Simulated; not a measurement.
# Ag2K2F7, r2SCAN: a self-consistent calculation at fixed positions

Program: an electronic-structure code (development build), plane waves with its own PAW datasets. The cell is a crystal's, with a point defect. It was generated, and needn't be a real material.

## Input

Lengths are in Å, energies in eV and positions fractional. Keys for the starting density, mixing and convergence are left out.

```yaml
crystal:
  lattice:
    - [-0.027585, 5.932775, 0.070031]
    - [6.074098, -0.027585, -0.037787]
    - [3.058962, 2.886422, -5.606433]
  atoms:
    - { symbol: Ag, position: [0.52806, 0.0058, 0.998214] }
    - { symbol: Ag, position: [0.015878, 0.490584, 0.980405] }
    - { symbol: K, position: [0.17563, 0.271493, 0.528088] }
    - { symbol: K, position: [0.780484, 0.743032, 0.496339] }
    - { symbol: F, position: [0.782343, 0.272033, 0.757859] }
    - { symbol: F, position: [0.277942, 0.469902, 0.72725] }
    - { symbol: F, position: [0.50336, 0.9187, 0.754906] }
    - { symbol: F, position: [0.93667, 0.797869, 0.764264] }
    - { symbol: F, position: [0.238458, 0.70756, 0.196877] }
    - { symbol: F, position: [0.016664, 0.196942, 0.220027] }
    - { symbol: F, position: [0.515088, 0.013335, 0.234379] }
kpoints:
  mp_grid: { grid: [4, 4, 3], shift: [0.5, 0.0, 0.0] }
magnetization:
  spin_polarized: false
scf:
  occupations: { method: fermi_dirac, width: 0.096 }
  lower_state_search: "off"
hamiltonian:
  pseudopotentials: { kind: paw }
  xc: r2scan
basis:
  ecutwfc: 500
```

## Result

- Free energy: -23958.4733 eV per cell, -2178.0430 eV per atom (its zero depends on the PAW datasets)
- Energy extrapolated to zero smearing: -23958.4047 eV per cell
- Valence electrons: 105
- k-points at the start of the run: 24
- Spin: not polarised

Electrons near each atom are the smooth valence density's integral over a sphere (radii in Å: Ag 1.40, K 1.40, F 0.96). The spheres may overlap, only waves up to 11 Å⁻¹ are summed, and the values aren't ionic charges.

| Atom | Electrons |
|---|---|
| Ag 1 | 19.35 |
| Ag 2 | 18.49 |
| K 3 | 7.92 |
| K 4 | 7.86 |
| F 5 | 6.80 |
| F 6 | 6.74 |
| F 7 | 6.67 |
| F 8 | 6.70 |
| F 9 | 6.69 |
| F 10 | 6.77 |
| F 11 | 6.92 |

Long-wave Fourier components of the smooth valence density, as its integral over the cell times exp(-iG·r), in electrons:

| h k l | d, Å | Re | Im |
|---|---|---|---|
| 0 0 1 | 5.621 | 22.5 | 10.6 |
| 0 1 1 | 5.372 | 1.98 | -8.92 |
| 0 1 0 | 5.316 | 5.97 | -0.08 |
| 1 0 0 | 5.298 | 5.09 | -2.27 |
| 1 0 1 | 5.196 | -10.5 | 1.27 |
| 1 -1 0 | 4.263 | -33.2 | 18.3 |
| 1 1 1 | 4.225 | -25.5 | -0.25 |
| 1 -1 -1 | 3.439 | -40.5 | -0.23 |
| 1 1 0 | 3.390 | -36.6 | 6.67 |
| 1 1 2 | 3.364 | -36.7 | -6.10 |
| 1 -1 1 | 3.355 | -37.4 | 5.08 |
| 0 1 2 | 3.207 | -8.74 | -2.57 |
| 1 0 -1 | 3.202 | 4.60 | -1.32 |
| 0 1 -1 | 3.172 | 3.33 | 7.14 |

This state isn't known to be the ground state.
